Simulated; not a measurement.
# ScKSnCl6, a composed functional: a self-consistent calculation at fixed positions

Program: an electronic-structure code (development build), plane waves with its own PAW datasets. The cell is a crystal's, with a point defect. It was generated, and needn't be a real material.

## Input

Lengths are in Å, energies in eV and positions fractional. Keys for the starting density, mixing and convergence are left out.

```yaml
crystal:
  lattice:
    - [-0.002207, 4.990646, 4.867071]
    - [4.812297, 0.055459, 4.809406]
    - [4.824638, 4.945321, 0.043118]
  atoms:
    - { symbol: Sc, position: [0.240264, 0.264235, 0.191891] }
    - { symbol: K, position: [0.76794, 0.754329, 0.750047] }
    - { symbol: Sn, position: [0.954318, 0.99134, 0.037194] }
    - { symbol: Cl, position: [0.75732, 0.277411, 0.197853] }
    - { symbol: Cl, position: [0.214107, 0.726481, 0.259372] }
    - { symbol: Cl, position: [0.253006, 0.751406, 0.749093] }
    - { symbol: Cl, position: [0.73092, 0.233046, 0.77995] }
    - { symbol: Cl, position: [0.214757, 0.243129, 0.760433] }
    - { symbol: Cl, position: [0.76488, 0.754305, 0.257616] }
kpoints:
  mp_grid: { grid: [3, 3, 3], shift: [0.5, 0.5, 0.0] }
magnetization:
  spin_polarized: false
scf:
  occupations: { method: fermi_dirac }
  lower_state_search: "off"
hamiltonian:
  pseudopotentials: { kind: paw }
  xc: { exchange: r2scan, correlation: pbe }
basis:
  ecutwfc: 500
```

## Result

- Free energy: -16232.2920 eV per cell, -1803.5880 eV per atom (its zero depends on the PAW datasets)
- Energy extrapolated to zero smearing: -16232.1631 eV per cell
- Valence electrons: 76
- k-points at the start of the run: 14
- Spin: not polarised

Electrons near each atom are the smooth valence density's integral over a sphere (radii in Å: Sc 1.40, K 1.40, Sn 1.40, Cl 1.28). The spheres may overlap, only waves up to 11 Å⁻¹ are summed, and the values aren't ionic charges.

| Atom | Electrons |
|---|---|
| Sc 1 | 9.22 |
| K 2 | 7.80 |
| Sn 3 | 12.88 |
| Cl 4 | 6.41 |
| Cl 5 | 6.31 |
| Cl 6 | 6.26 |
| Cl 7 | 6.32 |
| Cl 8 | 6.29 |
| Cl 9 | 6.52 |

Long-wave Fourier components of the smooth valence density, as its integral over the cell times exp(-iG·r), in electrons:

| h k l | d, Å | Re | Im |
|---|---|---|---|
| 1 0 0 | 5.649 | 14.9 | 1.67 |
| 1 1 1 | 5.646 | 11.9 | 2.71 |
| 0 0 1 | 5.580 | 17.0 | -3.29 |
| 0 1 0 | 5.561 | 10.0 | -0.87 |
| 1 0 1 | 4.939 | 7.19 | -1.13 |
| 0 1 1 | 4.819 | 6.62 | -5.37 |
| 1 1 0 | 4.816 | 5.55 | 5.98 |
| 2 1 1 | 3.484 | 12.9 | 1.36 |
| 1 1 2 | 3.453 | 11.9 | 0.19 |
| 1 -1 0 | 3.446 | 12.6 | 2.21 |
| 0 1 -1 | 3.413 | 11.8 | -5.34 |
| 1 0 -1 | 3.412 | 11.7 | 4.72 |
| 1 2 1 | 3.401 | 12.4 | 4.86 |
| 2 1 2 | 2.983 | 15.5 | 1.49 |

This state isn't known to be the ground state.
